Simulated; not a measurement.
# Ag3Ti3Cl3, revPBE with spin-orbit coupling: a self-consistent calculation at fixed positions

Program: an electronic-structure code (development build), plane waves with its own PAW datasets. The cell is a known structure type with other elements put in, at an estimated volume. It was generated, and needn't be a real material.

## Input

Lengths are in Å, energies in eV and positions fractional. Keys for the starting density, mixing and convergence are left out.

```yaml
crystal:
  lattice:
    - [7.170655, 0.0, 0.0]
    - [-3.585328, 6.209974, 0.0]
    - [0.0, 0.0, 4.017869]
  atoms:
    - { symbol: Ag, position: [0.2585, 0.0, 0.5] }
    - { symbol: Ag, position: [0.7415, 0.7415, 0.5] }
    - { symbol: Ag, position: [0.0, 0.2585, 0.5] }
    - { symbol: Ti, position: [0.5863, 0.0, 0.0] }
    - { symbol: Ti, position: [0.4137, 0.4137, 0.0] }
    - { symbol: Ti, position: [0.0, 0.5863, 0.0] }
    - { symbol: Cl, position: [0.33333, 0.66667, 0.5] }
    - { symbol: Cl, position: [0.66667, 0.33333, 0.5] }
    - { symbol: Cl, position: [0.0, 0.0, 0.0] }
kpoints:
  mp_grid: { grid: [3, 3, 5], shift: [0.0, 0.0, 0.0] }
magnetization:
  noncollinear: true
  spin_orbit: true
scf:
  occupations: { method: fermi_dirac }
hamiltonian:
  pseudopotentials: { kind: paw_fr }
  xc: revpbe
basis:
  ecutwfc: 420
```

## Result

- Free energy: -33546.6966 eV per cell, -3727.4107 eV per atom (its zero depends on the PAW datasets)
- Energy extrapolated to zero smearing: -33546.4728 eV per cell
- Valence electrons: 114
- k-points at the start of the run: 9
- Spin: spinor wavefunctions, with every site's spin moment under 0.01 μB

Electrons near each atom are the smooth valence density's integral over a sphere (radii in Å: Ag 1.40, Ti 1.40, Cl 1.28). The spheres may overlap, only waves up to 11 Å⁻¹ are summed, and the values aren't ionic charges.

| Atom | Electrons |
|---|---|
| Ag 1 | 18.04 |
| Ag 2 | 18.04 |
| Ag 3 | 18.04 |
| Ti 4 | 10.44 |
| Ti 5 | 10.44 |
| Ti 6 | 10.44 |
| Cl 7 | 6.22 |
| Cl 8 | 6.22 |
| Cl 9 | 6.24 |

Long-wave Fourier components of the smooth valence density, as its integral over the cell times exp(-iG·r), in electrons:

| h k l | d, Å | Re | Im |
|---|---|---|---|
| 0 1 0 | 6.210 | 7.92 | 0.00 |
| 1 -1 0 | 6.210 | 7.92 | 0.00 |
| 1 0 0 | 6.210 | 7.92 | 0.00 |
| 0 0 1 | 4.018 | -23.2 | 0.00 |
| 1 -2 0 | 3.585 | -13.1 | -14.2 |
| 1 1 0 | 3.585 | -13.1 | -14.2 |
| 2 -1 0 | 3.585 | -13.1 | 14.2 |
| 0 1 1 | 3.373 | -9.81 | 0.00 |
| 0 1 -1 | 3.373 | -9.81 | 0.00 |
| 1 0 1 | 3.373 | -9.81 | 0.00 |
| 1 0 -1 | 3.373 | -9.81 | 0.00 |
| 1 -1 1 | 3.373 | -9.81 | 0.00 |
| 1 -1 -1 | 3.373 | -9.81 | 0.00 |
| 0 2 0 | 3.105 | 1.56 | 0.00 |

This state isn't known to be the ground state.
